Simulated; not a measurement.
# Ta2P2S2, r2SCAN: a self-consistent calculation at fixed positions

Program: an electronic-structure code (development build), plane waves with its own PAW datasets. The cell is a known structure type with other elements put in, at an estimated volume. It was generated, and needn't be a real material.

## Input

Lengths are in Å, energies in eV and positions fractional. Keys for the starting density, mixing and convergence are left out.

```yaml
crystal:
  lattice:
    - [0.0, 0.0, 4.756461]
    - [3.460892, 0.0, 0.0]
    - [1.730446, 5.979551, -2.378231]
  atoms:
    - { symbol: Ta, position: [0.6232, 0.8768, 0.2464] }
    - { symbol: Ta, position: [0.3768, 0.1232, 0.7536] }
    - { symbol: P, position: [0.235, 0.5, 0.0] }
    - { symbol: P, position: [0.765, 0.5, 0.0] }
    - { symbol: S, position: [0.212, 0.788, 0.424] }
    - { symbol: S, position: [0.788, 0.212, 0.576] }
kpoints:
  mp_grid: { grid: [4, 5, 3], shift: [0.0, 0.0, 0.5] }
magnetization:
  spin_polarized: false
scf:
  occupations: { method: fermi_dirac, width: 0.0136 }
  lower_state_search: "off"
hamiltonian:
  pseudopotentials: { kind: paw }
  xc: r2scan
basis:
  ecutwfc: 500
```

## Result

- Free energy: -23224.0500 eV per cell, -3870.6750 eV per atom (its zero depends on the PAW datasets)
- Energy extrapolated to zero smearing: -23224.0490 eV per cell
- Valence electrons: 48
- k-points at the start of the run: 31
- Spin: not polarised

Electrons near each atom are the smooth valence density's integral over a sphere (radii in Å: Ta 1.40, P 1.39, S 1.32). The spheres may overlap, only waves up to 11 Å⁻¹ are summed, and the values aren't ionic charges.

| Atom | Electrons |
|---|---|
| Ta 1 | 11.21 |
| Ta 2 | 11.21 |
| P 3 | 4.96 |
| P 4 | 4.96 |
| S 5 | 5.50 |
| S 6 | 5.50 |

Long-wave Fourier components of the smooth valence density, as the integral over the cell of the density times exp(-iG·r), in electrons:

| h k l | d, Å | Re | Im |
|---|---|---|---|
| 0 0 1 | 5.980 | -0.42 | 0.00 |
| 1 0 0 | 4.420 | -10.7 | 0.00 |
| 1 0 -1 | 4.420 | -10.7 | 0.00 |
| 0 1 0 | 3.325 | 7.56 | 0.00 |
| 0 1 1 | 3.325 | 7.56 | 0.00 |
| 1 0 1 | 3.055 | 5.67 | 0.00 |
| 1 0 -2 | 3.055 | 5.67 | 0.00 |
| 0 0 2 | 2.990 | -6.31 | 0.00 |
| 1 1 0 | 2.799 | -7.62 | 0.00 |
| 1 -1 -1 | 2.799 | -7.62 | 0.00 |
| 0 1 2 | 2.613 | -12.3 | 0.00 |
| 0 1 -1 | 2.613 | -12.4 | 0.00 |
| 1 -1 -2 | 2.535 | -3.76 | 0.00 |
| 1 1 1 | 2.535 | -3.76 | 0.00 |

This state isn't known to be the ground state.
